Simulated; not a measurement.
# Au2Ga4Cd2Ba4, r2SCAN: a self-consistent calculation at fixed positions

Program: an electronic-structure code (development build), plane waves with its own PAW datasets. The cell is a stack of two films. It was generated, and needn't be a real material.

## Input

Lengths are in Å, energies in eV and positions fractional. Keys for the starting density, mixing and convergence are left out.

```yaml
crystal:
  lattice:
    - [4.320593, 0.043929, -0.020602]
    - [-0.043929, -4.075544, 0.014704]
    - [-0.104014, -0.074239, 22.051539]
  atoms:
    - { symbol: Au, position: [0.216338, 0.329116, 0.033583] }
    - { symbol: Au, position: [0.751995, 0.823075, 0.172436] }
    - { symbol: Ga, position: [0.218894, 0.799234, 0.110921] }
    - { symbol: Ga, position: [0.734428, 0.347105, 0.241079] }
    - { symbol: Ga, position: [0.712878, 0.268266, 0.104911] }
    - { symbol: Ga, position: [0.2275, 0.799142, 0.243653] }
    - { symbol: Cd, position: [0.174081, 0.051808, 0.475383] }
    - { symbol: Cd, position: [0.682646, 0.612417, 0.827849] }
    - { symbol: Ba, position: [0.679871, 0.553531, 0.56687] }
    - { symbol: Ba, position: [0.175106, 0.091352, 0.917671] }
    - { symbol: Ba, position: [0.684302, 0.623489, 0.386111] }
    - { symbol: Ba, position: [0.166063, 0.091562, 0.732256] }
kpoints:
  mp_grid: { grid: [4, 5, 1], shift: [0.5, 0.0, 0.5] }
magnetization:
  spin_polarized: false
scf:
  occupations: { method: fermi_dirac, width: 0.1416 }
  lower_state_search: "off"
hamiltonian:
  pseudopotentials: { kind: paw }
  xc: r2scan
basis:
  ecutwfc: 500
```

## Result

- Free energy: -81883.8832 eV per cell, -6823.6569 eV per atom (its zero depends on the PAW datasets)
- Energy extrapolated to zero smearing: -81883.6676 eV per cell
- Valence electrons: 170
- k-points at the start of the run: 10
- Spin: not polarised

Electrons near each atom are the smooth valence density's integral over a sphere (radii in Å: Au 1.40, Ga 1.40, Cd 1.40, Ba 1.40). The spheres may overlap, only waves up to 11 Å⁻¹ are summed, and the values aren't ionic charges.

| Atom | Electrons |
|---|---|
| Au 1 | 17.98 |
| Au 2 | 18.29 |
| Ga 3 | 12.11 |
| Ga 4 | 12.01 |
| Ga 5 | 12.15 |
| Ga 6 | 11.88 |
| Cd 7 | 18.76 |
| Cd 8 | 18.74 |
| Ba 9 | 7.34 |
| Ba 10 | 7.42 |
| Ba 11 | 7.35 |
| Ba 12 | 7.34 |

Long-wave Fourier components of the smooth valence density, as its integral over the cell times exp(-iG·r), in electrons:

| h k l | d, Å | Re | Im |
|---|---|---|---|
| 0 0 1 | 22.050 | 29.4 | -35.9 |
| 0 0 2 | 11.025 | -2.51 | -19.6 |
| 0 0 3 | 7.350 | -47.9 | -15.0 |
| 0 0 4 | 5.513 | 10.1 | -4.47 |
| 0 0 5 | 4.410 | 0.45 | -26.4 |
| 1 0 0 | 4.320 | 4.89 | 0.98 |
| 1 0 -1 | 4.247 | -4.88 | 5.98 |
| 1 0 1 | 4.232 | 0.70 | -1.35 |
| 0 1 0 | 4.075 | 1.77 | 6.18 |
| 1 0 -2 | 4.035 | 9.12 | -32.8 |
| 0 1 1 | 4.012 | -6.44 | -12.3 |
| 1 0 2 | 4.009 | 9.79 | -39.1 |
| 0 1 -1 | 4.002 | -18.5 | 5.31 |
| 0 1 2 | 3.831 | 6.23 | -34.7 |

This state isn't known to be the ground state.
